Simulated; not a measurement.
# YAg2In, r2SCAN: a self-consistent calculation at fixed positions

Program: an electronic-structure code (development build), plane waves with its own PAW datasets. The cell is a crystal's, with a point defect. It was generated, and needn't be a real material.

## Input

Lengths are in Å, energies in eV and positions fractional. Keys for the starting density, mixing and convergence are left out.

```yaml
crystal:
  lattice:
    - [0.033261, 3.429567, 3.476767]
    - [3.464014, 0.008604, 3.501424]
    - [3.45481, 3.44502, 0.017808]
  atoms:
    - { symbol: "Y", position: [0.279397, 0.216997, 0.245678] }
    - { symbol: Ag, position: [0.73503, 0.762938, 0.745767] }
    - { symbol: Ag, position: [0.485553, 0.506649, 0.552817] }
    - { symbol: In, position: [0.002396, 0.03971, 0.029815] }
kpoints:
  mp_grid: { grid: [5, 5, 5], shift: [0.5, 0.5, 0.5] }
magnetization:
  spin_polarized: false
scf:
  occupations: { method: gaussian, width: 0.2733 }
  lower_state_search: "off"
hamiltonian:
  pseudopotentials: { kind: paw }
  xc: r2scan
basis:
  ecutwfc: 500
```

## Result

- Free energy: -24680.0043 eV per cell, -6170.0011 eV per atom (its zero depends on the PAW datasets)
- Energy extrapolated to zero smearing: -24679.9781 eV per cell
- Valence electrons: 62
- k-points at the start of the run: 63
- Spin: not polarised

Electrons near each atom are the smooth valence density's integral over a sphere (radii in Å: Y 1.40, Ag 1.40, In 1.40). The spheres may overlap, only waves up to 11 Å⁻¹ are summed, and the values aren't ionic charges.

| Atom | Electrons |
|---|---|
| Y 1 | 8.98 |
| Ag 2 | 18.11 |
| Ag 3 | 18.17 |
| In 4 | 11.66 |

Long-wave Fourier components of the smooth valence density, as the integral over the cell of the density times exp(-iG·r), in electrons:

| h k l | d, Å | Re | Im |
|---|---|---|---|
| 1 1 1 | 4.009 | -5.73 | -7.98 |
| 0 1 0 | 3.995 | -3.21 | 6.49 |
| 0 0 1 | 3.982 | -5.13 | 11.2 |
| 1 0 0 | 3.958 | -8.20 | 6.63 |
| 1 1 0 | 3.480 | 2.13 | -1.87 |
| 0 1 1 | 3.442 | 0.87 | -9.33 |
| 1 0 1 | 3.433 | 2.05 | -5.72 |
| 1 2 1 | 2.462 | 29.3 | -6.83 |
| 0 1 -1 | 2.446 | 30.7 | 2.23 |
| 2 1 1 | 2.441 | 30.2 | -3.88 |
| 1 1 2 | 2.439 | 27.9 | -8.75 |
| 1 0 -1 | 2.433 | 29.9 | 5.26 |
| 1 -1 0 | 2.422 | 30.2 | 3.13 |
| 2 2 1 | 2.101 | -5.14 | 4.48 |

This state isn't known to be the ground state.
